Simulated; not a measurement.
# Ge4Se4, a composed functional: a self-consistent calculation at fixed positions

Program: an electronic-structure code (development build), plane waves with its own PAW datasets. The cell is a known structure type with other elements put in, at an estimated volume. It was generated, and needn't be a real material.

## Input

Lengths are in Å, energies in eV and positions fractional. Keys for the starting density, mixing and convergence are left out.

```yaml
crystal:
  lattice:
    - [11.0597, 0.0, 0.0]
    - [0.0, 3.846072, 0.0]
    - [0.0, 0.0, 4.539019]
  atoms:
    - { symbol: Ge, position: [0.622, 0.25, 0.373] }
    - { symbol: Ge, position: [0.878, 0.75, 0.873] }
    - { symbol: Ge, position: [0.122, 0.25, 0.127] }
    - { symbol: Ge, position: [0.378, 0.75, 0.627] }
    - { symbol: Se, position: [0.8491, 0.25, 0.5011] }
    - { symbol: Se, position: [0.6509, 0.75, 0.0011] }
    - { symbol: Se, position: [0.3491, 0.25, 0.9989] }
    - { symbol: Se, position: [0.1509, 0.75, 0.4989] }
kpoints:
  mp_grid: { grid: [2, 5, 4], shift: [0.5, 0.0, 0.0] }
magnetization:
  spin_polarized: false
scf:
  occupations: { method: fermi_dirac, width: 0.0597 }
  lower_state_search: "off"
hamiltonian:
  pseudopotentials: { kind: paw }
  xc: { exchange: rpw86, correlation: none }
basis:
  ecutwfc: 420
```

## Result

- Free energy: -38966.7276 eV per cell, -4870.8410 eV per atom (its zero depends on the PAW datasets)
- Energy extrapolated to zero smearing: -38966.7276 eV per cell
- Valence electrons: 120
- k-points at the start of the run: 9
- Spin: not polarised

Electrons near each atom are the smooth valence density's integral over a sphere (radii in Å: Ge 1.40, Se 1.40). The spheres may overlap, only waves up to 11 Å⁻¹ are summed, and the values aren't ionic charges.

| Atom | Electrons |
|---|---|
| Ge 1 | 12.67 |
| Ge 2 | 12.67 |
| Ge 3 | 12.67 |
| Ge 4 | 12.67 |
| Se 5 | 15.06 |
| Se 6 | 15.06 |
| Se 7 | 15.06 |
| Se 8 | 15.06 |

Long-wave Fourier components of the smooth valence density, as its integral over the cell times exp(-iG·r), in electrons:

| h k l | d, Å | Re | Im |
|---|---|---|---|
| 2 0 0 | 5.530 | -16.0 | 0.00 |
| 1 0 1 | 4.199 | -7.50 | 0.00 |
| 1 0 -1 | 4.199 | -7.50 | 0.00 |
| 2 0 1 | 3.509 | -30.0 | 0.00 |
| 2 0 -1 | 3.509 | 30.0 | 0.00 |
| 2 1 0 | 3.158 | 3.14 | 0.00 |
| 2 -1 0 | 3.158 | -3.14 | 0.00 |
| 0 1 1 | 2.934 | -26.8 | 0.00 |
| 0 1 -1 | 2.934 | 26.8 | 0.00 |
| 3 0 1 | 2.862 | 23.2 | 0.00 |
| 3 0 -1 | 2.862 | 23.2 | 0.00 |
| 1 1 1 | 2.836 | -52.3 | 0.00 |
| 1 1 -1 | 2.836 | -52.3 | 0.00 |
| 1 -1 1 | 2.836 | 52.3 | 0.00 |

This state isn't known to be the ground state.
